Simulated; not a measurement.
# C4B4Nd2, BLYP: a self-consistent calculation at fixed positions

Program: an electronic-structure code (development build), plane waves with its own PAW datasets. The cell is strained, with displaced atoms. It was generated, and needn't be a real material.

## Input

Lengths are in Å, energies in eV and positions fractional. Keys for the starting density, mixing and convergence are left out.

```yaml
crystal:
  lattice:
    - [5.433068, 0.003955, -0.062181]
    - [0.003955, 5.479812, 0.098229]
    - [-0.043512, 0.068737, 3.720786]
  atoms:
    - { symbol: C, position: [0.152812, 0.670502, 0.489235] }
    - { symbol: C, position: [0.34163, 0.145401, 0.489229] }
    - { symbol: C, position: [0.834467, 0.331403, 0.484875] }
    - { symbol: C, position: [0.644449, 0.856579, 0.499869] }
    - { symbol: B, position: [0.342981, 0.872626, 0.514256] }
    - { symbol: B, position: [0.142854, 0.36335, 0.497985] }
    - { symbol: B, position: [0.642407, 0.141143, 0.508021] }
    - { symbol: B, position: [0.861165, 0.67088, 0.489046] }
    - { symbol: Nd, position: [0.976545, 0.983988, 0.003861] }
    - { symbol: Nd, position: [0.509605, 0.475452, 0.992996] }
kpoints:
  mp_grid: { grid: [4, 4, 5], shift: [0.0, 0.0, 0.0] }
magnetization:
  spin_polarized: false
scf:
  occupations: { method: fermi_dirac }
  lower_state_search: "off"
hamiltonian:
  pseudopotentials: { kind: paw }
  xc: blyp
basis:
  ecutwfc: 420
```

## Result

- Free energy: -16334.6221 eV per cell, -1633.4622 eV per atom (its zero depends on the PAW datasets)
- Energy extrapolated to zero smearing: -16334.1671 eV per cell
- Valence electrons: 56
- k-points at the start of the run: 42
- Spin: not polarised

Electrons near each atom are the smooth valence density's integral over a sphere (radii in Å: C 1.06, B 1.15, Nd 1.40). The spheres may overlap, only waves up to 11 Å⁻¹ are summed, and the values aren't ionic charges.

| Atom | Electrons |
|---|---|
| C 1 | 4.27 |
| C 2 | 4.31 |
| C 3 | 4.16 |
| C 4 | 4.28 |
| B 5 | 3.90 |
| B 6 | 3.39 |
| B 7 | 3.97 |
| B 8 | 3.54 |
| Nd 9 | 11.69 |
| Nd 10 | 11.62 |

Long-wave Fourier components of the smooth valence density, as its integral over the cell times exp(-iG·r), in electrons:

| h k l | d, Å | Re | Im |
|---|---|---|---|
| 0 1 0 | 5.477 | 1.49 | -0.43 |
| 1 0 0 | 5.432 | -0.15 | 2.08 |
| 1 1 0 | 3.861 | 10.8 | 3.27 |
| 1 -1 0 | 3.853 | 9.97 | -1.88 |
| 0 0 1 | 3.718 | -2.23 | -0.40 |
| 0 1 1 | 3.130 | -1.05 | -0.64 |
| 1 0 -1 | 3.102 | 0.03 | 2.33 |
| 1 0 1 | 3.036 | 0.13 | 0.71 |
| 0 1 -1 | 3.026 | -0.85 | -0.27 |
| 0 2 0 | 2.739 | 6.46 | 3.16 |
| 1 -1 -1 | 2.734 | 16.5 | -0.88 |
| 2 0 0 | 2.716 | 6.52 | 0.63 |
| 1 1 1 | 2.691 | 15.1 | 1.93 |
| 1 1 -1 | 2.666 | 14.9 | 1.46 |

This state isn't known to be the ground state.
